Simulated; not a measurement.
# Cl2Gd2C, a composed functional: a self-consistent calculation at fixed positions

Program: an electronic-structure code (development build), plane waves with its own PAW datasets. The cell is strained, with displaced atoms. It was generated, and needn't be a real material.

## Input

Lengths are in Å, energies in eV and positions fractional. Keys for the starting density, mixing and convergence are left out.

```yaml
crystal:
  lattice:
    - [1.917169, 3.295513, -0.041627]
    - [-1.828236, 3.244167, -0.024692]
    - [-0.042568, -0.096243, 9.317496]
  atoms:
    - { symbol: Cl, position: [0.325687, 0.32143, 0.853073], spin: 0.0 }
    - { symbol: Cl, position: [0.755773, 0.63492, 0.175532], spin: 0.0 }
    - { symbol: Gd, position: [0.286796, 0.377342, 0.370259], spin: 7.0 }
    - { symbol: Gd, position: [0.682127, 0.680788, 0.668379], spin: 7.0 }
    - { symbol: C, position: [0.014411, 0.009009, 0.467547], spin: 0.0 }
kpoints:
  mp_grid: { grid: [3, 3, 1], shift: [0, 0, 0] }
magnetization:
  spin_polarized: true
scf:
  occupations: { method: cold, width: 0.0201 }
hamiltonian:
  pseudopotentials: { kind: paw }
  xc:
    exchange: pbe
    correlation: pbe
    exx: { coeff: 0.376, omega: 0.304 }
basis:
  ecutwfc: 420
```

## Result

The hybrid ran on the mesh above. Its free energy and density were then corrected to a 6×6×2 mesh, by adding the change that a PBE run showed between the two meshes.

- Free energy: -21090.7728 eV per cell, -4218.1546 eV per atom (its zero depends on the PAW datasets)
- Valence electrons: 54
- k-points at the start of the run: 5
- Spin: collinear
- Total spin moment of the cell: about 14.0 μB

Electrons near each atom are the smooth valence density's integral over a sphere (radii in Å: Cl 1.28, Gd 1.40, C 1.06). The spheres may overlap, only waves up to 11 Å⁻¹ are summed, and the values aren't ionic charges. The spin moments are the program's own, from other spheres that don't overlap.

| Atom | Electrons | Spin moment, μB |
|---|---|---|
| Cl 1 | 6.29 | -0.02 |
| Cl 2 | 6.31 | -0.02 |
| Gd 3 | 15.94 | 6.86 |
| Gd 4 | 15.58 | 7.04 |
| C 5 | 3.69 | -0.20 |

Long-wave Fourier components of the smooth valence density, as its integral over the cell times exp(-iG·r), in electrons:

| h k l | d, Å | Re | Im |
|---|---|---|---|
| 0 0 1 | 9.316 | -16.6 | 0.83 |
| 0 0 2 | 4.658 | -9.19 | 4.10 |
| 1 0 0 | 3.288 | -6.05 | -0.57 |
| 1 1 0 | 3.268 | -15.7 | 1.36 |
| 0 1 0 | 3.212 | -14.0 | 1.57 |
| 1 0 -1 | 3.118 | 10.5 | 6.44 |
| 0 0 3 | 3.105 | 9.61 | -6.78 |
| 1 1 -1 | 3.104 | -7.14 | 0.54 |
| 1 0 1 | 3.083 | -9.69 | -1.70 |
| 1 1 1 | 3.065 | 11.2 | -3.01 |
| 0 1 -1 | 3.039 | 11.5 | -2.27 |
| 0 1 1 | 3.034 | -5.73 | 1.81 |
| 1 0 -2 | 2.709 | -17.2 | -5.69 |
| 1 1 -2 | 2.701 | 25.4 | 2.04 |

This state isn't known to be the ground state.
